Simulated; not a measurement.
# H, PBE: a self-consistent calculation at fixed positions

Program: an electronic-structure code (development build), plane waves with its own PAW datasets. The system is an isolated atom, molecule or cluster in a periodic box.

## Input

Lengths are in Å, energies in eV and positions fractional. Keys for the starting density, mixing and convergence are left out.

```yaml
crystal:
  lattice:
    - [8.950013, 0.0, 0.0]
    - [0.0, 6.136549, 0.0]
    - [0.0, 0.0, 8.895071]
  atoms:
    - { symbol: H, position: [0.16073, 0.104328, 0.99271] }
kpoints:
  mp_grid: { grid: [1, 1, 1], shift: [0.0, 0.0, 0.0] }
magnetization:
  spin_polarized: false
scf:
  occupations: { method: fermi_dirac }
  lower_state_search: "off"
hamiltonian:
  pseudopotentials: { kind: paw }
  xc: pbe
basis:
  ecutwfc: 420
```

## Result

- Free energy: -12.6345 eV per cell, -12.6345 eV per atom (its zero depends on the PAW datasets)
- Energy extrapolated to zero smearing: -12.5652 eV per cell
- Valence electrons: 1
- k-points at the start of the run: 1
- Spin: not polarised

Electrons near each atom are the smooth valence density's integral over a sphere (radii in Å: H 0.66). The spheres may overlap, only waves up to 11 Å⁻¹ are summed, and the values aren't ionic charges.

| Atom | Electrons |
|---|---|
| H 1 | 0.41 |

Long-wave Fourier components of the smooth valence density, as its integral over the cell times exp(-iG·r), in electrons:

| h k l | d, Å | Re | Im |
|---|---|---|---|
| 1 0 0 | 8.950 | 0.49 | -0.78 |
| 0 0 1 | 8.895 | 0.92 | 0.04 |
| 1 0 1 | 6.309 | 0.48 | -0.70 |
| 1 0 -1 | 6.309 | 0.42 | -0.74 |
| 0 1 0 | 6.136 | 0.67 | -0.51 |
| 1 1 0 | 5.061 | -0.07 | -0.78 |
| 1 -1 0 | 5.061 | 0.73 | -0.27 |
| 0 1 1 | 5.051 | 0.64 | -0.45 |
| 0 1 -1 | 5.051 | 0.59 | -0.50 |
| 2 0 0 | 4.475 | -0.32 | -0.66 |
| 0 0 2 | 4.447 | 0.73 | 0.07 |
| 1 1 1 | 4.399 | -0.04 | -0.72 |
| 1 1 -1 | 4.399 | -0.10 | -0.72 |
| 1 -1 1 | 4.399 | 0.69 | -0.22 |

This state isn't known to be the ground state.
